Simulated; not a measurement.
# NaSi6, PBE: a self-consistent calculation at fixed positions

Program: an electronic-structure code (development build), plane waves with its own PAW datasets. The cell is a known structure type with other elements put in, then strained and with its atoms displaced. It was generated, and needn't be a real material.

## Input

Lengths are in Å, energies in eV and positions fractional. Keys for the starting density, mixing and convergence are left out.

```yaml
crystal:
  lattice:
    - [4.95588, -0.001654, -0.016608]
    - [-0.001654, 4.847853, 0.218388]
    - [-0.016608, 0.218388, 5.025143]
  atoms:
    - { symbol: Na, position: [0.010766, 0.986396, 0.985871] }
    - { symbol: Si, position: [0.48187, 0.522638, 0.219118] }
    - { symbol: Si, position: [0.506935, 0.507604, 0.801666] }
    - { symbol: Si, position: [0.212663, 0.4909, 0.467976] }
    - { symbol: Si, position: [0.771084, 0.456751, 0.512896] }
    - { symbol: Si, position: [0.509109, 0.179569, 0.493481] }
    - { symbol: Si, position: [0.526303, 0.769623, 0.518369] }
kpoints:
  mp_grid: { grid: [4, 4, 4], shift: [0.0, 0.5, 0.0] }
magnetization:
  spin_polarized: false
scf:
  occupations: { method: fermi_dirac }
  lower_state_search: "off"
hamiltonian:
  pseudopotentials: { kind: paw }
  xc: pbe
basis:
  ecutwfc: 420
```

## Result

- Free energy: -5282.4467 eV per cell, -754.6352 eV per atom (its zero depends on the PAW datasets)
- Energy extrapolated to zero smearing: -5282.3820 eV per cell
- Valence electrons: 33
- k-points at the start of the run: 32
- Spin: not polarised

Electrons near each atom are the smooth valence density's integral over a sphere (radii in Å: Na 1.40, Si 1.40). The spheres may overlap, only waves up to 11 Å⁻¹ are summed, and the values aren't ionic charges.

| Atom | Electrons |
|---|---|
| Na 1 | 8.18 |
| Si 2 | 5.15 |
| Si 3 | 4.83 |
| Si 4 | 4.82 |
| Si 5 | 5.19 |
| Si 6 | 4.93 |
| Si 7 | 5.41 |

Long-wave Fourier components of the smooth valence density, as the integral over the cell of the density times exp(-iG·r), in electrons:

| h k l | d, Å | Re | Im |
|---|---|---|---|
| 0 0 1 | 5.010 | -1.30 | 0.48 |
| 1 0 0 | 4.956 | -1.66 | -0.06 |
| 0 1 0 | 4.834 | -0.85 | 0.57 |
| 0 1 1 | 3.643 | 8.47 | 1.99 |
| 1 0 -1 | 3.535 | 9.71 | -1.44 |
| 1 0 1 | 3.512 | 8.25 | -0.45 |
| 1 -1 0 | 3.461 | 8.53 | -0.33 |
| 1 1 0 | 3.460 | 8.99 | -0.21 |
| 0 1 -1 | 3.335 | 8.41 | 0.17 |
| 1 -1 -1 | 2.942 | 7.38 | -1.70 |
| 1 1 1 | 2.928 | 8.29 | 0.77 |
| 1 1 -1 | 2.772 | 6.65 | -0.37 |
| 1 -1 1 | 2.761 | 7.73 | -0.47 |
| 0 0 2 | 2.505 | 7.51 | 1.28 |

This state isn't known to be the ground state.
